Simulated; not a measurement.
# Ni4Hf7, r2SCAN: a self-consistent calculation at fixed positions

Program: an electronic-structure code (development build), plane waves with its own PAW datasets. The cell is a crystal's, with a point defect. It was generated, and needn't be a real material.

## Input

Lengths are in Å, energies in eV and positions fractional. Keys for the starting density, mixing and convergence are left out.

```yaml
crystal:
  lattice:
    - [-6.488449, 0.084225, 5.441003]
    - [3.279769, -3.302256, 2.712491]
    - [3.153777, 3.134496, 2.661555]
  atoms:
    - { symbol: Ni, position: [0.125369, 0.161908, 0.135144] }
    - { symbol: Ni, position: [0.657502, 0.624215, 0.619082] }
    - { symbol: Ni, position: [0.350942, 0.3921, 0.396146] }
    - { symbol: Ni, position: [0.835619, 0.868676, 0.836866] }
    - { symbol: Hf, position: [0.394785, 0.893849, 0.236699] }
    - { symbol: Hf, position: [0.920969, 0.406187, 0.744834] }
    - { symbol: Hf, position: [0.31072, 0.535037, 0.8299] }
    - { symbol: Hf, position: [0.809881, 0.998532, 0.32117] }
    - { symbol: Hf, position: [0.06451, 0.560641, 0.234533] }
    - { symbol: Hf, position: [0.623752, 0.129892, 0.72352] }
    - { symbol: Hf, position: [0.190125, 0.028791, 0.72394] }
kpoints:
  mp_grid: { grid: [2, 4, 4], shift: [0.0, 0.0, 0.0] }
magnetization:
  spin_polarized: false
scf:
  occupations: { method: fermi_dirac }
  lower_state_search: "off"
hamiltonian:
  pseudopotentials: { kind: paw }
  xc: r2scan
basis:
  ecutwfc: 500
```

## Result

- Free energy: -133510.3864 eV per cell, -12137.3079 eV per atom (its zero depends on the PAW datasets)
- Energy extrapolated to zero smearing: -133510.1684 eV per cell
- Valence electrons: 254
- k-points at the start of the run: 20
- Spin: not polarised

Electrons near each atom are the smooth valence density's integral over a sphere (radii in Å: Ni 1.38, Hf 1.40). The spheres may overlap, only waves up to 11 Å⁻¹ are summed, and the values aren't ionic charges.

| Atom | Electrons |
|---|---|
| Ni 1 | 17.96 |
| Ni 2 | 17.83 |
| Ni 3 | 17.82 |
| Ni 4 | 17.96 |
| Hf 5 | 23.90 |
| Hf 6 | 24.10 |
| Hf 7 | 23.97 |
| Hf 8 | 23.88 |
| Hf 9 | 24.01 |
| Hf 10 | 24.06 |
| Hf 11 | 24.03 |

Long-wave Fourier components of the smooth valence density, as its integral over the cell times exp(-iG·r), in electrons:

| h k l | d, Å | Re | Im |
|---|---|---|---|
| 1 0 0 | 8.335 | 17.4 | -15.4 |
| 0 1 0 | 5.166 | 11.3 | -6.17 |
| 0 0 1 | 4.983 | -8.48 | 24.0 |
| 1 -1 0 | 4.649 | -1.23 | 32.4 |
| 1 0 -1 | 4.470 | 47.4 | -12.6 |
| 1 1 0 | 4.172 | -17.3 | 12.9 |
| 2 0 0 | 4.168 | -32.6 | 14.5 |
| 0 1 1 | 4.124 | 17.9 | -9.35 |
| 1 0 1 | 4.107 | -8.70 | -25.4 |
| 1 -1 -1 | 3.985 | -28.5 | -1.95 |
| 1 1 1 | 3.462 | 7.96 | 10.4 |
| 2 -1 0 | 3.453 | -7.92 | -6.32 |
| 2 0 -1 | 3.360 | -8.82 | 28.2 |
| 2 -1 -1 | 3.228 | -6.89 | -8.62 |

This state isn't known to be the ground state.
